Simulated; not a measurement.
# Nb2K4O8, PBEsol: a self-consistent calculation at fixed positions

Program: an electronic-structure code (development build), plane waves with its own PAW datasets. The cell is a known structure type with other elements put in, at an estimated volume. It was generated, and needn't be a real material.

## Input

Lengths are in Å, energies in eV and positions fractional. Keys for the starting density, mixing and convergence are left out.

```yaml
crystal:
  lattice:
    - [0.0, 6.088086, 0.0]
    - [6.181195, -3.044043, 0.0]
    - [3.277475, 0.0, -6.797943]
  atoms:
    - { symbol: Nb, position: [0.17558, 0.35116, 0.77329] }
    - { symbol: Nb, position: [0.82442, 0.64884, 0.22671] }
    - { symbol: K, position: [0.8453, 0.6906, 0.745] }
    - { symbol: K, position: [0.1547, 0.3094, 0.255] }
    - { symbol: K, position: [0.5094, 0.0188, 0.7648] }
    - { symbol: K, position: [0.4906, 0.9812, 0.2352] }
    - { symbol: O, position: [0.3333, 0.6666, 0.6176] }
    - { symbol: O, position: [0.6667, 0.3334, 0.3824] }
    - { symbol: O, position: [0.0878, 0.1756, 0.6382] }
    - { symbol: O, position: [0.9122, 0.8244, 0.3618] }
    - { symbol: O, position: [0.3764, 0.286, 0.9215] }
    - { symbol: O, position: [0.0904, 0.714, 0.0785] }
    - { symbol: O, position: [0.6236, 0.714, 0.0785] }
    - { symbol: O, position: [0.9096, 0.286, 0.9215] }
kpoints:
  mp_grid: { grid: [4, 3, 3], shift: [0.5, 0.5, 0.5] }
magnetization:
  spin_polarized: false
scf:
  occupations: { method: cold, width: 0.1636 }
  lower_state_search: "off"
hamiltonian:
  pseudopotentials: { kind: paw }
  xc: pbesol
basis:
  ecutwfc: 420
```

## Result

- Free energy: -19547.4892 eV per cell, -1396.2492 eV per atom (its zero depends on the PAW datasets)
- Energy extrapolated to zero smearing: -19547.5263 eV per cell
- Valence electrons: 110
- k-points at the start of the run: 18
- Spin: not polarised

Electrons near each atom are the smooth valence density's integral over a sphere (radii in Å: Nb 1.40, K 1.40, O 0.95). The spheres may overlap, only waves up to 11 Å⁻¹ are summed, and the values aren't ionic charges.

| Atom | Electrons |
|---|---|
| Nb 1 | 13.59 |
| Nb 2 | 13.59 |
| K 3 | 7.85 |
| K 4 | 7.85 |
| K 5 | 7.84 |
| K 6 | 7.84 |
| O 7 | 5.67 |
| O 8 | 5.67 |
| O 9 | 5.69 |
| O 10 | 5.69 |
| O 11 | 5.73 |
| O 12 | 5.73 |
| O 13 | 5.73 |
| O 14 | 5.73 |

Long-wave Fourier components of the smooth valence density, as its integral over the cell times exp(-iG·r), in electrons:

| h k l | d, Å | Re | Im |
|---|---|---|---|
| 0 0 1 | 6.798 | 8.56 | 0.00 |
| 0 1 1 | 5.684 | 12.2 | 0.00 |
| 0 1 0 | 5.568 | -8.60 | 0.00 |
| 1 0 0 | 5.342 | 8.23 | 0.00 |
| 1 -1 0 | 5.342 | 8.23 | 0.00 |
| 1 0 1 | 4.703 | 15.2 | 0.00 |
| 1 -1 -1 | 4.703 | 15.2 | 0.00 |
| 1 0 -1 | 3.830 | -15.7 | 0.00 |
| 1 -1 1 | 3.830 | -15.7 | 0.00 |
| 0 1 2 | 3.703 | 19.2 | 0.00 |
| 0 1 -1 | 3.607 | -16.7 | 0.00 |
| 0 0 2 | 3.399 | -26.6 | 0.00 |
| 1 1 1 | 3.395 | -10.3 | 0.00 |
| 1 -2 -1 | 3.395 | -10.3 | 0.00 |

This state isn't known to be the ground state.
